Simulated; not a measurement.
# YbMg, PBE: a self-consistent calculation at fixed positions

Program: an electronic-structure code (development build), plane waves with its own PAW datasets. The cell is a known structure type with other elements put in, then strained and with its atoms displaced. It was generated, and needn't be a real material.

## Input

Lengths are in Å, energies in eV and positions fractional. Keys for the starting density, mixing and convergence are left out.

```yaml
crystal:
  lattice:
    - [3.637278, -0.025195, 0.007929]
    - [-0.025195, 3.639627, -0.002263]
    - [0.007929, -0.002263, 3.654167]
  atoms:
    - { symbol: Yb, position: [0.961436, 0.926138, 0.026157] }
    - { symbol: Mg, position: [0.474593, 0.501993, 0.514294] }
kpoints:
  mp_grid: { grid: [5, 5, 5], shift: [0.5, 0.0, 0.5] }
magnetization:
  spin_polarized: false
scf:
  occupations: { method: fermi_dirac }
  lower_state_search: "off"
hamiltonian:
  pseudopotentials: { kind: paw }
  xc: pbe
basis:
  ecutwfc: 420
```

## Result

- Free energy: -15718.6564 eV per cell, -7859.3282 eV per atom (its zero depends on the PAW datasets)
- Energy extrapolated to zero smearing: -15718.6038 eV per cell
- Valence electrons: 34
- k-points at the start of the run: 63
- Spin: not polarised

Electrons near each atom are the smooth valence density's integral over a sphere (radii in Å: Yb 1.40, Mg 1.40). The spheres may overlap, only waves up to 11 Å⁻¹ are summed, and the values aren't ionic charges.

| Atom | Electrons |
|---|---|
| Yb 1 | 22.10 |
| Mg 2 | 9.06 |

Long-wave Fourier components of the smooth valence density, as its integral over the cell times exp(-iG·r), in electrons:

| h k l | d, Å | Re | Im |
|---|---|---|---|
| 0 0 1 | 3.654 | 10.2 | -2.28 |
| 0 1 0 | 3.639 | 8.50 | 8.24 |
| 1 0 0 | 3.637 | 9.98 | 3.13 |
| 1 -1 0 | 2.591 | 21.1 | -2.15 |
| 1 0 1 | 2.583 | 21.4 | 1.62 |
| 0 1 -1 | 2.580 | 18.6 | 9.26 |
| 0 1 1 | 2.577 | 20.8 | 3.72 |
| 1 0 -1 | 2.572 | 20.0 | 7.50 |
| 1 1 0 | 2.555 | 17.7 | 10.6 |
| 1 -1 1 | 2.117 | 5.87 | -5.27 |
| 1 -1 -1 | 2.109 | 6.93 | -2.25 |
| 1 1 1 | 2.096 | 4.90 | 6.15 |
| 1 1 -1 | 2.092 | 2.38 | 8.22 |
| 0 0 2 | 1.827 | 15.5 | -4.44 |

This state isn't known to be the ground state.
